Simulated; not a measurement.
# Sr2Cd4, PBE: a self-consistent calculation at fixed positions

Program: an electronic-structure code (development build), plane waves with its own PAW datasets. The cell is strained, with displaced atoms. It was generated, and needn't be a real material.

## Input

Lengths are in Å, energies in eV and positions fractional. Keys for the starting density, mixing and convergence are left out.

```yaml
crystal:
  lattice:
    - [-2.603487, 3.85248, 4.287364]
    - [5.062412, 0.039647, -0.123884]
    - [2.666406, 3.889142, -4.284535]
  atoms:
    - { symbol: Sr, position: [0.305991, 0.057479, 0.198946] }
    - { symbol: Sr, position: [0.699752, 0.946478, 0.803603] }
    - { symbol: Cd, position: [0.88601, 0.334825, 0.218471] }
    - { symbol: Cd, position: [0.273983, 0.325613, 0.611965] }
    - { symbol: Cd, position: [0.113095, 0.669543, 0.777449] }
    - { symbol: Cd, position: [0.709487, 0.653286, 0.389392] }
kpoints:
  mp_grid: { grid: [3, 4, 3], shift: [0.0, 0.5, 0.0] }
magnetization:
  spin_polarized: false
scf:
  occupations: { method: fermi_dirac }
  lower_state_search: "off"
hamiltonian:
  pseudopotentials: { kind: paw }
  xc: pbe
basis:
  ecutwfc: 420
```

## Result

- Free energy: -40108.3217 eV per cell, -6684.7203 eV per atom (its zero depends on the PAW datasets)
- Energy extrapolated to zero smearing: -40108.2593 eV per cell
- Valence electrons: 100
- k-points at the start of the run: 18
- Spin: not polarised

Electrons near each atom are the smooth valence density's integral over a sphere (radii in Å: Sr 1.40, Cd 1.40). The spheres may overlap, only waves up to 11 Å⁻¹ are summed, and the values aren't ionic charges.

| Atom | Electrons |
|---|---|
| Sr 1 | 8.03 |
| Sr 2 | 8.03 |
| Cd 3 | 18.79 |
| Cd 4 | 18.80 |
| Cd 5 | 18.79 |
| Cd 6 | 18.79 |

Long-wave Fourier components of the smooth valence density, as its integral over the cell times exp(-iG·r), in electrons:

| h k l | d, Å | Re | Im |
|---|---|---|---|
| 1 0 0 | 5.709 | 14.7 | -0.20 |
| 0 0 1 | 5.701 | -15.6 | 0.16 |
| 1 -1 -1 | 4.435 | -20.6 | 0.14 |
| 0 1 1 | 4.265 | -0.27 | 1.94 |
| 0 1 0 | 4.247 | -20.7 | -1.04 |
| 1 0 -1 | 4.220 | -21.5 | -0.81 |
| 1 -1 0 | 4.203 | 0.17 | -0.94 |
| 1 0 1 | 3.870 | 36.9 | 1.86 |
| 1 -1 -2 | 3.063 | 21.8 | -0.11 |
| 2 -1 -1 | 3.042 | -20.6 | -0.72 |
| 1 1 0 | 2.941 | -19.9 | -2.19 |
| 0 1 2 | 2.936 | -29.2 | -1.14 |
| 0 1 -1 | 2.918 | 21.5 | -0.85 |
| 2 -1 0 | 2.897 | -29.2 | -0.14 |

This state isn't known to be the ground state.
